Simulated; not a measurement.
# Nb3Ge6, a composed functional: a self-consistent calculation at fixed positions

Program: an electronic-structure code (development build), plane waves with its own PAW datasets. The cell is strained, with displaced atoms. It was generated, and needn't be a real material.

## Input

Lengths are in Å, energies in eV and positions fractional. Keys for the starting density, mixing and convergence are left out.

```yaml
crystal:
  lattice:
    - [2.531746, 4.244702, 0.010529]
    - [-2.501204, 4.227068, 0.017311]
    - [-0.009261, 0.021948, 6.739472]
  atoms:
    - { symbol: Nb, position: [0.499807, 0.536023, 0.50131] }
    - { symbol: Nb, position: [0.509344, 0.983045, 0.836291] }
    - { symbol: Nb, position: [0.984024, 0.522315, 0.164501] }
    - { symbol: Ge, position: [0.135135, 0.221855, 0.511152] }
    - { symbol: Ge, position: [0.837203, 0.334036, 0.840973] }
    - { symbol: Ge, position: [0.688767, 0.111324, 0.147362] }
    - { symbol: Ge, position: [0.829968, 0.825849, 0.484305] }
    - { symbol: Ge, position: [0.194979, 0.646959, 0.824218] }
    - { symbol: Ge, position: [0.349432, 0.809881, 0.153942] }
kpoints:
  mp_grid: { grid: [4, 4, 3], shift: [0.0, 0.0, 0.5] }
magnetization:
  spin_polarized: false
scf:
  occupations: { method: fermi_dirac, width: 0.0157 }
  lower_state_search: "off"
hamiltonian:
  pseudopotentials: { kind: paw }
  xc: { exchange: r2scan, correlation: pbe }
basis:
  ecutwfc: 500
```

## Result

- Free energy: -39504.8825 eV per cell, -4389.4314 eV per atom (its zero depends on the PAW datasets)
- Energy extrapolated to zero smearing: -39504.8799 eV per cell
- Valence electrons: 123
- k-points at the start of the run: 26
- Spin: not polarised

Electrons near each atom are the smooth valence density's integral over a sphere (radii in Å: Nb 1.40, Ge 1.40). The spheres may overlap, only waves up to 11 Å⁻¹ are summed, and the values aren't ionic charges.

| Atom | Electrons |
|---|---|
| Nb 1 | 11.44 |
| Nb 2 | 11.49 |
| Nb 3 | 11.57 |
| Ge 4 | 13.19 |
| Ge 5 | 13.26 |
| Ge 6 | 13.31 |
| Ge 7 | 13.29 |
| Ge 8 | 13.22 |
| Ge 9 | 13.27 |

Long-wave Fourier components of the smooth valence density, as the integral over the cell of the density times exp(-iG·r), in electrons:

| h k l | d, Å | Re | Im |
|---|---|---|---|
| 0 0 1 | 6.739 | 2.45 | 1.12 |
| 1 0 0 | 4.340 | 2.63 | 3.26 |
| 0 1 0 | 4.313 | -1.38 | 5.85 |
| 1 1 0 | 4.236 | -1.52 | -0.85 |
| 1 0 1 | 3.651 | -1.44 | 2.92 |
| 1 0 -1 | 3.647 | -9.21 | -1.28 |
| 0 1 1 | 3.642 | 7.39 | -5.89 |
| 0 1 -1 | 3.624 | -2.12 | 7.07 |
| 1 1 1 | 3.597 | 9.50 | 3.56 |
| 1 1 -1 | 3.576 | 4.09 | -1.04 |
| 0 0 2 | 3.370 | 3.82 | -1.38 |
| 1 0 2 | 2.663 | 2.03 | 7.51 |
| 0 1 2 | 2.663 | 3.02 | -10.0 |
| 1 0 -2 | 2.660 | 4.55 | -1.99 |

This state isn't known to be the ground state.
